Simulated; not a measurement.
# Ba2AgWO6, r2SCAN: a self-consistent calculation at fixed positions

Program: an electronic-structure code (development build), plane waves with its own PAW datasets. The cell is a known structure type with other elements put in, then strained and with its atoms displaced. It was generated, and needn't be a real material.

## Input

Lengths are in Å, energies in eV and positions fractional. Keys for the starting density, mixing and convergence are left out.

```yaml
crystal:
  lattice:
    - [-0.004706, 5.753615, 0.015976]
    - [5.746617, -0.004706, 0.041028]
    - [2.839115, 2.862056, -4.381189]
  atoms:
    - { symbol: Ba, position: [0.773817, 0.28066, 0.471356] }
    - { symbol: Ba, position: [0.24477, 0.736997, 0.487103] }
    - { symbol: Ag, position: [0.995425, 0.994033, 0.027895] }
    - { symbol: W, position: [0.507687, 0.506976, 0.985234] }
    - { symbol: O, position: [0.258073, 0.26963, 0.981533] }
    - { symbol: O, position: [0.24721, 0.758886, 0.982466] }
    - { symbol: O, position: [0.779464, 0.748059, 0.006981] }
    - { symbol: O, position: [0.751894, 0.223113, 0.98806] }
    - { symbol: O, position: [0.269196, 0.287994, 0.432601] }
    - { symbol: O, position: [0.732464, 0.716669, 0.547214] }
kpoints:
  mp_grid: { grid: [4, 4, 4], shift: [0.0, 0.5, 0.0] }
magnetization:
  spin_polarized: false
scf:
  occupations: { method: fermi_dirac }
  lower_state_search: "off"
hamiltonian:
  pseudopotentials: { kind: paw }
  xc: r2scan
basis:
  ecutwfc: 500
```

## Result

- Free energy: -33347.0343 eV per cell, -3334.7034 eV per atom (its zero depends on the PAW datasets)
- Energy extrapolated to zero smearing: -33346.9997 eV per cell
- Valence electrons: 89
- k-points at the start of the run: 32
- Spin: not polarised

Electrons near each atom are the smooth valence density's integral over a sphere (radii in Å: Ba 1.40, Ag 1.40, W 1.40, O 0.95). The spheres may overlap, only waves up to 11 Å⁻¹ are summed, and the values aren't ionic charges.

| Atom | Electrons |
|---|---|
| Ba 1 | 7.36 |
| Ba 2 | 7.35 |
| Ag 3 | 18.70 |
| W 4 | 12.61 |
| O 5 | 5.72 |
| O 6 | 5.69 |
| O 7 | 5.67 |
| O 8 | 5.69 |
| O 9 | 5.69 |
| O 10 | 5.74 |

Long-wave Fourier components of the smooth valence density, as its integral over the cell times exp(-iG·r), in electrons:

| h k l | d, Å | Re | Im |
|---|---|---|---|
| 0 1 0 | 4.846 | 1.89 | 1.26 |
| 1 0 0 | 4.831 | 6.34 | 0.80 |
| 1 0 1 | 4.806 | 4.19 | -3.00 |
| 0 1 1 | 4.783 | 6.20 | -2.46 |
| 0 0 1 | 4.409 | 24.8 | -2.53 |
| 1 -1 0 | 4.069 | 23.9 | -0.13 |
| 1 1 1 | 4.062 | 24.0 | 1.68 |
| 1 1 0 | 3.009 | 17.7 | 1.69 |
| 1 -1 1 | 3.000 | 17.9 | -1.97 |
| 1 -1 -1 | 2.981 | 17.3 | 1.40 |
| 1 1 2 | 2.967 | 17.0 | 0.31 |
| 2 0 1 | 2.877 | 16.7 | -0.06 |
| 0 2 1 | 2.873 | 16.7 | -1.89 |
| 0 1 -1 | 2.632 | 10.4 | 2.73 |

This state isn't known to be the ground state.
